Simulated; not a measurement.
# Rb2Hg3S4, PBE with spin-orbit coupling: a self-consistent calculation at fixed positions

Program: an electronic-structure code (development build), plane waves with its own PAW datasets. The cell is a known structure type with other elements put in, then strained and with its atoms displaced. It was generated, and needn't be a real material.

## Input

Lengths are in Å, energies in eV and positions fractional. Keys for the starting density, mixing and convergence are left out.

```yaml
crystal:
  lattice:
    - [-3.354393, 5.726688, 0.001312]
    - [3.370464, 0.011083, 7.058302]
    - [3.382677, 5.743361, 0.003166]
  atoms:
    - { symbol: Rb, position: [0.314867, 0.646113, 0.637119] }
    - { symbol: Rb, position: [0.645684, 0.293676, 0.356387] }
    - { symbol: Hg, position: [0.024616, 0.986295, 0.019278] }
    - { symbol: S, position: [0.282005, 0.219354, 0.069365] }
    - { symbol: S, position: [0.976111, 0.226801, 0.720016] }
    - { symbol: S, position: [0.686373, 0.745185, 0.912963] }
    - { symbol: S, position: [0.061285, 0.753266, 0.278567] }
    - { symbol: Hg, position: [0.950069, 0.97694, 0.524994] }
    - { symbol: Hg, position: [0.485972, 0.987615, 0.058512] }
kpoints:
  mp_grid: { grid: [4, 3, 4], shift: [0.0, 0.0, 0.5] }
magnetization:
  noncollinear: true
  spin_orbit: true
scf:
  occupations: { method: fermi_dirac }
hamiltonian:
  pseudopotentials: { kind: paw_fr }
  xc: pbe
basis:
  ecutwfc: 420
```

## Result

- Free energy: -51707.6046 eV per cell, -5745.2894 eV per atom (its zero depends on the PAW datasets)
- Energy extrapolated to zero smearing: -51707.5952 eV per cell
- Valence electrons: 102
- k-points at the start of the run: 24
- Spin: spinor wavefunctions, with every site's spin moment under 0.01 μB

Electrons near each atom are the smooth valence density's integral over a sphere (radii in Å: Rb 1.40, Hg 1.40, S 1.32). The spheres may overlap, only waves up to 11 Å⁻¹ are summed, and the values aren't ionic charges.

| Atom | Electrons |
|---|---|
| Rb 1 | 7.44 |
| Rb 2 | 7.43 |
| Hg 3 | 18.72 |
| S 4 | 5.36 |
| S 5 | 5.24 |
| S 6 | 5.34 |
| S 7 | 5.41 |
| Hg 8 | 18.75 |
| Hg 9 | 18.66 |

Long-wave Fourier components of the smooth valence density, as its integral over the cell times exp(-iG·r), in electrons:

| h k l | d, Å | Re | Im |
|---|---|---|---|
| 0 1 0 | 7.057 | 49.0 | 4.48 |
| 1 0 1 | 5.735 | -15.0 | -1.23 |
| 0 1 1 | 5.383 | 16.4 | -6.38 |
| 0 0 1 | 5.380 | 14.2 | -5.15 |
| 1 -1 0 | 5.362 | 16.2 | -0.61 |
| 1 0 0 | 5.362 | 15.7 | -1.06 |
| 1 1 1 | 4.452 | -20.5 | -8.78 |
| 1 -1 1 | 4.449 | -21.8 | 1.58 |
| 0 2 1 | 3.661 | 19.6 | -1.73 |
| 0 1 -1 | 3.658 | 20.0 | 6.46 |
| 1 -2 0 | 3.653 | 19.9 | -4.59 |
| 1 1 0 | 3.653 | 18.5 | 4.64 |
| 0 2 0 | 3.529 | 22.3 | 4.08 |
| 1 -1 -1 | 3.369 | 9.92 | -13.5 |

This state isn't known to be the ground state.
